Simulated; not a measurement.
# CoBa2H, HSE06: a self-consistent calculation at fixed positions

Program: an electronic-structure code (development build), plane waves with its own PAW datasets. The cell is a known structure type with other elements put in, at an estimated volume. It was generated, and needn't be a real material.

## Input

Lengths are in Å, energies in eV and positions fractional. Keys for the starting density, mixing and convergence are left out.

```yaml
crystal:
  lattice:
    - [4.057812, 0.0, 0.0]
    - [-2.028906, 3.51417, 0.0]
    - [0.0, -2.342776, 6.884975]
  atoms:
    - { symbol: Co, position: [0.5, 0.0, 0.5] }
    - { symbol: Ba, position: [0.24004, 0.48008, 0.72012] }
    - { symbol: Ba, position: [0.75996, 0.51992, 0.27988] }
    - { symbol: H, position: [0.0, 0.0, 0.0] }
kpoints:
  mp_grid: { grid: [3, 4, 2], shift: [0, 0, 0] }
magnetization:
  spin_polarized: false
scf:
  occupations: { method: fermi_dirac, width: 0.0175 }
hamiltonian:
  pseudopotentials: { kind: paw }
  xc: hse06
basis:
  ecutwfc: 420
```

## Result

The hybrid ran on the mesh above. Its free energy and density were then corrected to a 5×5×3 mesh, by adding the change that a PBE run showed between the two meshes.

- Free energy: -17046.3530 eV per cell, -4261.5883 eV per atom (its zero depends on the PAW datasets)
- Valence electrons: 38
- k-points at the start of the run: 14
- Spin: not polarised

Electrons near each atom are the smooth valence density's integral over a sphere (radii in Å: Co 1.39, Ba 1.40, H 0.66). The spheres may overlap, only waves up to 11 Å⁻¹ are summed, and the values aren't ionic charges.

| Atom | Electrons |
|---|---|
| Co 1 | 16.87 |
| Ba 2 | 7.48 |
| Ba 3 | 7.48 |
| H 4 | 0.59 |

Long-wave Fourier components of the smooth valence density, as its integral over the cell times exp(-iG·r), in electrons:

| h k l | d, Å | Re | Im |
|---|---|---|---|
| 0 0 1 | 6.885 | -18.1 | 0.00 |
| 0 1 -1 | 3.464 | -12.2 | 0.00 |
| 1 0 0 | 3.464 | -12.3 | 0.00 |
| 1 -1 0 | 3.464 | -12.3 | 0.00 |
| 0 0 2 | 3.442 | 6.53 | 0.00 |
| 0 1 0 | 3.327 | 6.21 | 0.00 |
| 1 0 -1 | 3.327 | 6.23 | 0.00 |
| 1 -1 1 | 3.327 | 6.22 | 0.00 |
| 0 1 -2 | 2.905 | 19.7 | 0.00 |
| 1 0 1 | 2.905 | 19.6 | 0.00 |
| 1 -1 -1 | 2.905 | 19.6 | 0.00 |
| 0 1 1 | 2.677 | -9.66 | 0.00 |
| 1 0 -2 | 2.677 | -9.70 | 0.00 |
| 1 -1 2 | 2.677 | -9.68 | 0.00 |

This state isn't known to be the ground state.
